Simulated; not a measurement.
# Mo4Se4Te4GaCu, PBE: a self-consistent calculation at fixed positions

Program: an electronic-structure code (development build), plane waves with its own PAW datasets. The cell is a crystal's, with a point defect. It was generated, and needn't be a real material.

## Input

Lengths are in Å, energies in eV and positions fractional. Keys for the starting density, mixing and convergence are left out.

```yaml
crystal:
  lattice:
    - [-0.041017, 5.553209, 5.469524]
    - [5.55586, 0.084048, 5.344459]
    - [5.519304, 5.391588, 0.120604]
  atoms:
    - { symbol: Mo, position: [0.390029, 0.408705, 0.38355] }
    - { symbol: Mo, position: [0.797672, 0.399371, 0.396397] }
    - { symbol: Mo, position: [0.400054, 0.409279, 0.800862] }
    - { symbol: Mo, position: [0.389538, 0.806717, 0.387428] }
    - { symbol: Se, position: [0.654676, 0.651992, 0.615701] }
    - { symbol: Se, position: [0.089159, 0.628329, 0.6404] }
    - { symbol: Se, position: [0.646901, 0.636783, 0.10543] }
    - { symbol: Se, position: [0.631308, 0.098167, 0.645782] }
    - { symbol: Te, position: [0.140885, 0.142677, 0.130505] }
    - { symbol: Te, position: [0.582035, 0.161133, 0.111162] }
    - { symbol: Te, position: [0.151384, 0.142822, 0.581801] }
    - { symbol: Te, position: [0.130809, 0.586831, 0.118971] }
    - { symbol: Ga, position: [0.993427, 0.019378, 0.017872] }
    - { symbol: Cu, position: [0.459326, 0.875496, 0.806787] }
kpoints:
  mp_grid: { grid: [3, 3, 3], shift: [0.5, 0.5, 0.0] }
magnetization:
  spin_polarized: false
scf:
  occupations: { method: fermi_dirac }
  lower_state_search: "off"
hamiltonian:
  pseudopotentials: { kind: paw }
  xc: pbe
basis:
  ecutwfc: 420
```

## Result

- Free energy: -80030.5613 eV per cell, -5716.4687 eV per atom (its zero depends on the PAW datasets)
- Energy extrapolated to zero smearing: -80030.5081 eV per cell
- Valence electrons: 216
- k-points at the start of the run: 14
- Spin: not polarised

Electrons near each atom are the smooth valence density's integral over a sphere (radii in Å: Mo 1.40, Se 1.40, Te 1.40, Ga 1.40, Cu 1.40). The spheres may overlap, only waves up to 11 Å⁻¹ are summed, and the values aren't ionic charges.

| Atom | Electrons |
|---|---|
| Mo 1 | 12.46 |
| Mo 2 | 12.54 |
| Mo 3 | 12.57 |
| Mo 4 | 12.48 |
| Se 5 | 15.03 |
| Se 6 | 14.97 |
| Se 7 | 15.19 |
| Se 8 | 15.26 |
| Te 9 | 14.24 |
| Te 10 | 14.19 |
| Te 11 | 14.16 |
| Te 12 | 14.17 |
| Ga 13 | 12.13 |
| Cu 14 | 18.69 |

Long-wave Fourier components of the smooth valence density, as its integral over the cell times exp(-iG·r), in electrons:

| h k l | d, Å | Re | Im |
|---|---|---|---|
| 1 0 0 | 6.412 | -30.5 | -14.0 |
| 1 1 1 | 6.350 | -6.12 | -5.05 |
| 0 1 0 | 6.213 | -4.77 | 0.87 |
| 0 0 1 | 6.159 | -5.28 | 5.34 |
| 0 1 1 | 5.558 | 3.05 | 13.1 |
| 1 0 1 | 5.426 | 7.07 | -17.6 |
| 1 1 0 | 5.343 | -4.44 | -14.4 |
| 1 -1 0 | 3.910 | 1.73 | 6.16 |
| 2 1 1 | 3.897 | 3.09 | 5.29 |
| 1 1 2 | 3.855 | 27.2 | 9.87 |
| 1 0 -1 | 3.852 | 6.19 | 12.7 |
| 1 2 1 | 3.851 | 32.3 | -7.62 |
| 0 1 -1 | 3.723 | 28.3 | -12.4 |
| 1 -1 -1 | 3.360 | 18.8 | 12.2 |

This state isn't known to be the ground state.
